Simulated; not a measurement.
# CMgAs, r2SCAN: a self-consistent calculation at fixed positions

Program: an electronic-structure code (development build), plane waves with its own PAW datasets. The cell is a known structure type with other elements put in, then strained and with its atoms displaced. It was generated, and needn't be a real material.

## Input

Lengths are in Å, energies in eV and positions fractional. Keys for the starting density, mixing and convergence are left out.

```yaml
crystal:
  lattice:
    - [0.094025, 2.825397, 2.826404]
    - [2.778168, 0.067956, 2.852473]
    - [2.769914, 2.843212, 0.07621]
  atoms:
    - { symbol: C, position: [0.283745, 0.243765, 0.244662] }
    - { symbol: Mg, position: [0.001483, 0.993274, 0.017778] }
    - { symbol: As, position: [0.532278, 0.485512, 0.492867] }
kpoints:
  mp_grid: { grid: [6, 6, 6], shift: [0.5, 0.0, 0.5] }
magnetization:
  spin_polarized: false
scf:
  occupations: { method: fermi_dirac }
  lower_state_search: "off"
hamiltonian:
  pseudopotentials: { kind: paw }
  xc: r2scan
basis:
  ecutwfc: 500
```

## Result

- Free energy: -7039.2819 eV per cell, -2346.4273 eV per atom (its zero depends on the PAW datasets)
- Energy extrapolated to zero smearing: -7039.2614 eV per cell
- Valence electrons: 29
- k-points at the start of the run: 108
- Spin: not polarised

Electrons near each atom are the smooth valence density's integral over a sphere (radii in Å: C 1.06, Mg 1.40, As 1.40). The spheres may overlap, only waves up to 11 Å⁻¹ are summed, and the values aren't ionic charges.

| Atom | Electrons |
|---|---|
| C 1 | 3.51 |
| Mg 2 | 9.17 |
| As 3 | 14.09 |

Long-wave Fourier components of the smooth valence density, as its integral over the cell times exp(-iG·r), in electrons:

| h k l | d, Å | Re | Im |
|---|---|---|---|
| 1 1 1 | 3.297 | -2.90 | 2.69 |
| 0 1 0 | 3.192 | -3.02 | -3.15 |
| 0 0 1 | 3.179 | -3.10 | -3.79 |
| 1 0 0 | 3.150 | -3.45 | -0.38 |
| 1 1 0 | 2.800 | 14.2 | -0.45 |
| 1 0 1 | 2.799 | 14.1 | -1.94 |
| 0 1 1 | 2.725 | 14.0 | 0.65 |
| 2 1 1 | 1.996 | 13.6 | -2.80 |
| 1 2 1 | 1.989 | 13.9 | -0.15 |
| 1 1 2 | 1.983 | 13.8 | -1.36 |
| 0 1 -1 | 1.963 | 13.7 | 1.20 |
| 1 -1 0 | 1.923 | 13.1 | -2.52 |
| 1 0 -1 | 1.918 | 13.2 | -1.35 |
| 2 2 1 | 1.714 | -0.99 | 0.20 |

This state isn't known to be the ground state.
